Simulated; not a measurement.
# B2S9Ca2, a composed functional: a self-consistent calculation at fixed positions

Program: an electronic-structure code (development build), plane waves with its own PAW datasets. The cell is a crystal's, with a point defect. It was generated, and needn't be a real material.

## Input

Lengths are in Å, energies in eV and positions fractional. Keys for the starting density, mixing and convergence are left out.

```yaml
crystal:
  lattice:
    - [5.042043, 3.603375, 0.00192]
    - [5.058722, -3.626583, 0.004868]
    - [3.679073, -0.005377, -7.610847]
  atoms:
    - { symbol: B, position: [0.972696, 0.014349, 0.998224] }
    - { symbol: B, position: [0.028217, 0.983473, 0.496819] }
    - { symbol: S, position: [0.77888, 0.804445, 0.125524] }
    - { symbol: S, position: [0.191865, 0.256291, 0.380049] }
    - { symbol: S, position: [0.2731, 0.197401, 0.886192] }
    - { symbol: S, position: [0.804819, 0.762057, 0.611843] }
    - { symbol: Ca, position: [0.600811, 0.459631, 0.728656] }
    - { symbol: Ca, position: [0.492913, 0.526022, 0.237272] }
    - { symbol: S, position: [0.696558, 0.314589, 0.050287] }
    - { symbol: S, position: [0.690186, 0.28081, 0.475754] }
    - { symbol: S, position: [0.262464, 0.705365, 0.971592] }
    - { symbol: S, position: [0.917938, 0.080946, 0.763924] }
    - { symbol: S, position: [0.077504, 0.938175, 0.248256] }
kpoints:
  mp_grid: { grid: [3, 3, 3], shift: [0.0, 0.5, 0.5] }
magnetization:
  spin_polarized: false
scf:
  occupations: { method: fermi_dirac }
  lower_state_search: "off"
hamiltonian:
  pseudopotentials: { kind: paw }
  xc: { exchange: rpw86, correlation: vwn5 }
basis:
  ecutwfc: 420
```

## Result

- Free energy: -12434.8000 eV per cell, -956.5231 eV per atom (its zero depends on the PAW datasets)
- Energy extrapolated to zero smearing: -12434.5864 eV per cell
- Valence electrons: 80
- k-points at the start of the run: 14
- Spin: not polarised

Electrons near each atom are the smooth valence density's integral over a sphere (radii in Å: B 1.15, S 1.32, Ca 1.40). The spheres may overlap, only waves up to 11 Å⁻¹ are summed, and the values aren't ionic charges.

| Atom | Electrons |
|---|---|
| B 1 | 2.99 |
| B 2 | 2.61 |
| S 3 | 5.36 |
| S 4 | 5.19 |
| S 5 | 5.07 |
| S 6 | 5.32 |
| Ca 7 | 8.82 |
| Ca 8 | 8.97 |
| S 9 | 5.44 |
| S 10 | 5.28 |
| S 11 | 5.17 |
| S 12 | 5.34 |
| S 13 | 5.20 |

Long-wave Fourier components of the smooth valence density, as its integral over the cell times exp(-iG·r), in electrons:

| h k l | d, Å | Re | Im |
|---|---|---|---|
| 0 0 1 | 7.613 | 4.92 | -2.05 |
| 0 1 0 | 5.673 | -3.66 | -5.90 |
| 1 0 0 | 5.648 | -2.09 | 8.95 |
| 0 1 1 | 5.285 | 4.94 | 4.86 |
| 1 0 1 | 5.269 | -7.97 | -3.72 |
| 1 1 1 | 4.970 | 5.84 | -0.80 |
| 1 1 0 | 4.548 | 23.2 | -0.95 |
| 0 1 -1 | 4.054 | -3.03 | 2.92 |
| 1 0 -1 | 4.043 | 3.84 | -5.05 |
| 1 1 2 | 3.859 | -4.42 | 2.35 |
| 0 0 2 | 3.807 | -5.94 | -2.00 |
| 0 1 2 | 3.650 | 18.3 | 1.19 |
| 1 0 2 | 3.647 | 22.4 | 1.07 |
| 1 -1 0 | 3.615 | 21.5 | -7.22 |

This state isn't known to be the ground state.
